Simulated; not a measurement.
# Li2Be2B2O6Zn2Te2, r2SCAN: a self-consistent calculation at fixed positions

Program: an electronic-structure code (development build), plane waves with its own PAW datasets. The cell is a stack of two films. It was generated, and needn't be a real material.

## Input

Lengths are in Å, energies in eV and positions fractional. Keys for the starting density, mixing and convergence are left out.

```yaml
crystal:
  lattice:
    - [7.681823, 0.146478, 0.048404]
    - [0.002952, 4.399297, -0.021683]
    - [0.048843, -0.034046, 7.346046]
  atoms:
    - { symbol: Li, position: [0.90149, 0.150829, 0.318929] }
    - { symbol: Li, position: [0.521927, 0.485954, 0.394478] }
    - { symbol: Be, position: [0.246785, 0.144639, 0.125534] }
    - { symbol: Be, position: [0.545987, 0.989452, 0.14072] }
    - { symbol: B, position: [0.092649, 0.640018, 0.219926] }
    - { symbol: B, position: [0.703956, 0.496167, 0.04507] }
    - { symbol: O, position: [0.074816, 0.921764, 0.170378] }
    - { symbol: O, position: [0.724412, 0.21111, 0.095453] }
    - { symbol: O, position: [0.185256, 0.460028, 0.100743] }
    - { symbol: O, position: [0.613311, 0.671879, 0.161773] }
    - { symbol: O, position: [0.410759, 0.10423, 0.314577] }
    - { symbol: O, position: [0.0164, 0.534139, 0.396125] }
    - { symbol: Zn, position: [0.334064, 0.166194, 0.557175] }
    - { symbol: Zn, position: [0.834132, 0.166229, 0.876982] }
    - { symbol: Te, position: [0.720688, 0.163716, 0.560221] }
    - { symbol: Te, position: [0.22124, 0.164469, 0.878363] }
kpoints:
  mp_grid: { grid: [3, 4, 3], shift: [0.5, 0.5, 0.5] }
magnetization:
  spin_polarized: false
scf:
  occupations: { method: fermi_dirac }
  lower_state_search: "off"
hamiltonian:
  pseudopotentials: { kind: paw }
  xc: r2scan
basis:
  ecutwfc: 500
```

## Result

- Free energy: -24963.8854 eV per cell, -1560.2428 eV per atom (its zero depends on the PAW datasets)
- Energy extrapolated to zero smearing: -24963.8092 eV per cell
- Valence electrons: 108
- k-points at the start of the run: 18
- Spin: not polarised

Electrons near each atom are the smooth valence density's integral over a sphere (radii in Å: Li 1.40, Be 1.31, B 1.15, O 0.95, Zn 1.40, Te 1.40). The spheres may overlap, only waves up to 11 Å⁻¹ are summed, and the values aren't ionic charges.

| Atom | Electrons |
|---|---|
| Li 1 | 3.51 |
| Li 2 | 3.21 |
| Be 3 | 4.74 |
| Be 4 | 3.70 |
| B 5 | 5.32 |
| B 6 | 4.81 |
| O 7 | 6.02 |
| O 8 | 6.03 |
| O 9 | 6.07 |
| O 10 | 6.01 |
| O 11 | 5.75 |
| O 12 | 5.68 |
| Zn 13 | 11.33 |
| Zn 14 | 11.64 |
| Te 15 | 14.24 |
| Te 16 | 14.41 |

Long-wave Fourier components of the smooth valence density, as its integral over the cell times exp(-iG·r), in electrons:

| h k l | d, Å | Re | Im |
|---|---|---|---|
| 1 0 0 | 7.681 | 2.61 | -0.19 |
| 0 0 1 | 7.345 | 4.43 | -7.92 |
| 1 0 1 | 5.344 | 10.4 | -2.93 |
| 1 0 -1 | 5.274 | 12.2 | -4.53 |
| 0 1 0 | 4.398 | 17.3 | -40.6 |
| 1 1 0 | 3.850 | -1.54 | 2.24 |
| 2 0 0 | 3.841 | -25.8 | -4.14 |
| 0 1 -1 | 3.790 | -19.8 | -7.89 |
| 1 -1 0 | 3.785 | -4.09 | -3.16 |
| 0 1 1 | 3.757 | 16.1 | 14.5 |
| 0 0 2 | 3.673 | 10.5 | -2.43 |
| 2 0 1 | 3.422 | -21.3 | -32.1 |
| 1 1 -1 | 3.413 | 4.79 | -13.4 |
| 1 1 1 | 3.407 | 10.9 | -10.1 |

This state isn't known to be the ground state.
